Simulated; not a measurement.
# S4Sb5I4Br8Se3, a composed functional: a self-consistent calculation at fixed positions

Program: an electronic-structure code (development build), plane waves with its own PAW datasets. The cell is a stack of two films. It was generated, and needn't be a real material.

## Input

Lengths are in Å, energies in eV and positions fractional. Keys for the starting density, mixing and convergence are left out.

```yaml
crystal:
  lattice:
    - [8.199234, -0.044422, -0.132451]
    - [0.150113, -9.220348, -0.284016]
    - [-0.175701, 0.337626, 10.846639]
  atoms:
    - { symbol: S, position: [0.690513, 0.471243, 0.415623] }
    - { symbol: S, position: [0.366611, 0.257728, 0.232645] }
    - { symbol: S, position: [0.208017, 0.788454, 0.247665] }
    - { symbol: S, position: [0.84431, 0.98583, 0.396904] }
    - { symbol: Sb, position: [0.407272, 0.562953, 0.398331] }
    - { symbol: Sb, position: [0.659867, 0.238749, 0.26954] }
    - { symbol: Sb, position: [0.903549, 0.729879, 0.253881] }
    - { symbol: Sb, position: [0.192151, 0.047855, 0.352004] }
    - { symbol: I, position: [0.023095, 0.120323, 0.065272] }
    - { symbol: I, position: [0.045367, 0.518844, 0.111108] }
    - { symbol: I, position: [0.499713, 0.027207, 0.097182] }
    - { symbol: I, position: [0.547854, 0.621971, 0.032242] }
    - { symbol: Br, position: [0.925892, 0.79601, 0.920122] }
    - { symbol: Br, position: [0.040664, 0.333299, 0.953197] }
    - { symbol: Br, position: [0.435831, 0.697981, 0.659297] }
    - { symbol: Br, position: [0.454983, 0.31296, 0.773634] }
    - { symbol: Br, position: [0.332608, 0.160291, 0.545949] }
    - { symbol: Br, position: [0.530144, 0.833174, 0.81683] }
    - { symbol: Sb, position: [0.417823, 0.007792, 0.689306] }
    - { symbol: Se, position: [0.907389, 0.513753, 0.715371] }
    - { symbol: Se, position: [0.069476, 0.70912, 0.53228] }
    - { symbol: Se, position: [0.789092, 0.324074, 0.882363] }
    - { symbol: Br, position: [0.124706, 0.990301, 0.743116] }
    - { symbol: Br, position: [0.691491, 0.00915, 0.62691] }
kpoints:
  mp_grid: { grid: [3, 2, 2], shift: [0.0, 0.0, 0.0] }
magnetization:
  spin_polarized: false
scf:
  occupations: { method: fermi_dirac }
  lower_state_search: "off"
hamiltonian:
  pseudopotentials: { kind: paw }
  xc: { exchange: { rpbe: 0.21, rpw86: 0.79 }, correlation: lda }
basis:
  ecutwfc: 420
```

## Result

- Free energy: -106516.9999 eV per cell, -4438.2083 eV per atom (its zero depends on the PAW datasets)
- Energy extrapolated to zero smearing: -106516.7761 eV per cell
- Valence electrons: 271
- k-points at the start of the run: 8
- Spin: not polarised

Electrons near each atom are the smooth valence density's integral over a sphere (radii in Å: S 1.32, Sb 1.40, I 1.40, Br 1.40, Se 1.40). The spheres may overlap, only waves up to 11 Å⁻¹ are summed, and the values aren't ionic charges.

| Atom | Electrons |
|---|---|
| S 1 | 5.26 |
| S 2 | 5.28 |
| S 3 | 5.25 |
| S 4 | 5.08 |
| Sb 5 | 12.88 |
| Sb 6 | 12.96 |
| Sb 7 | 12.91 |
| Sb 8 | 12.92 |
| I 9 | 15.16 |
| I 10 | 15.30 |
| I 11 | 15.08 |
| I 12 | 15.03 |
| Br 13 | 5.95 |
| Br 14 | 6.58 |
| Br 15 | 6.24 |
| Br 16 | 6.03 |
| Br 17 | 6.43 |
| Br 18 | 6.46 |
| Sb 19 | 13.53 |
| Se 20 | 14.56 |
| Se 21 | 14.66 |
| Se 22 | 14.99 |
| Br 23 | 6.11 |
| Br 24 | 6.21 |

Long-wave Fourier components of the smooth valence density, as its integral over the cell times exp(-iG·r), in electrons:

| h k l | d, Å | Re | Im |
|---|---|---|---|
| 0 0 1 | 10.827 | 14.5 | -17.1 |
| 0 1 0 | 9.206 | 2.05 | 2.76 |
| 1 0 0 | 8.194 | 7.02 | 1.50 |
| 0 1 -1 | 7.236 | -5.87 | -18.5 |
| 0 1 1 | 6.810 | -8.26 | -22.6 |
| 1 0 -1 | 6.634 | 17.3 | 29.2 |
| 1 0 1 | 6.438 | -0.65 | 17.3 |
| 1 1 0 | 6.183 | -7.84 | -13.0 |
| 1 -1 0 | 6.060 | -27.8 | -34.7 |
| 1 1 -1 | 5.526 | -36.3 | -12.6 |
| 0 0 2 | 5.413 | -11.7 | -15.4 |
| 1 -1 1 | 5.328 | -7.31 | 3.59 |
| 1 -1 -1 | 5.250 | -2.12 | 48.7 |
| 1 1 1 | 5.226 | 13.3 | -44.3 |

This state isn't known to be the ground state.
